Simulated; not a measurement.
# Ti2O6Ba2, r2SCAN: a self-consistent calculation at fixed positions

Program: an electronic-structure code (development build), plane waves with its own PAW datasets. The cell matches entry 1525437 of the Crystallography Open Database, at 1.007 times its volume per atom.

## Input

Lengths are in Å, energies in eV and positions fractional. Keys for the starting density, mixing and convergence are left out.

```yaml
crystal:
  lattice:
    - [4.00107056, 0.0, 0.0]
    - [0.0, 8.00214112, 0.0]
    - [0.0, 0.0, 4.03465088]
  atoms:
    - { symbol: Ti, position: [0.5, 0.25, 0.51] }
    - { symbol: Ti, position: [0.5, 0.75, 0.51] }
    - { symbol: O, position: [0.5, 0.0, 0.479] }
    - { symbol: O, position: [0.5, 0.5, 0.479] }
    - { symbol: O, position: [0.0, 0.25, 0.479] }
    - { symbol: O, position: [0.0, 0.75, 0.479] }
    - { symbol: O, position: [0.5, 0.25, 0.978] }
    - { symbol: O, position: [0.5, 0.75, 0.978] }
    - { symbol: Ba, position: [0.0, 0.0, 0.0] }
    - { symbol: Ba, position: [0.0, 0.5, 0.0] }
kpoints:
  mp_grid: { grid: [5, 3, 5], shift: [0.0, 0.0, 0.0] }
magnetization:
  spin_polarized: true
scf:
  occupations: { method: tetrahedron }
hamiltonian:
  pseudopotentials: { kind: paw }
  xc: r2scan
basis:
  ecutwfc: 500
```

## Result

- Free energy: -20367.6085 eV per cell, -2036.7609 eV per atom (its zero depends on the PAW datasets)
- Valence electrons: 80
- k-points at the start of the run: 18
- Spin: collinear, with every site's spin moment under 0.01 μB

Electrons near each atom are the smooth valence density's integral over a sphere (radii in Å: Ti 1.40, O 0.95, Ba 1.40). The spheres may overlap, only waves up to 11 Å⁻¹ are summed, and the values aren't ionic charges.

| Atom | Electrons |
|---|---|
| Ti 1 | 11.66 |
| Ti 2 | 11.66 |
| O 3 | 5.74 |
| O 4 | 5.74 |
| O 5 | 5.74 |
| O 6 | 5.74 |
| O 7 | 5.74 |
| O 8 | 5.74 |
| Ba 9 | 7.44 |
| Ba 10 | 7.44 |

Long-wave Fourier components of the smooth valence density, as its integral over the cell times exp(-iG·r), in electrons:

| h k l | d, Å | Re | Im |
|---|---|---|---|
| 0 0 1 | 4.035 | -17.0 | -0.18 |
| 0 2 0 | 4.001 | -17.0 | 0.00 |
| 1 0 0 | 4.001 | -17.0 | 0.00 |
| 0 2 1 | 2.841 | 11.1 | -2.12 |
| 0 2 -1 | 2.841 | 11.1 | 2.12 |
| 1 0 1 | 2.841 | 11.1 | -2.12 |
| 1 0 -1 | 2.841 | 11.1 | 2.12 |
| 1 2 0 | 2.829 | 10.9 | 0.00 |
| 1 -2 0 | 2.829 | 10.9 | 0.00 |
| 1 2 1 | 2.316 | 14.1 | 3.70 |
| 1 2 -1 | 2.316 | 14.1 | -3.70 |
| 1 -2 1 | 2.316 | 14.1 | 3.70 |
| 1 -2 -1 | 2.316 | 14.1 | -3.70 |
| 0 0 2 | 2.017 | 29.3 | 3.77 |

This state isn't known to be the ground state.
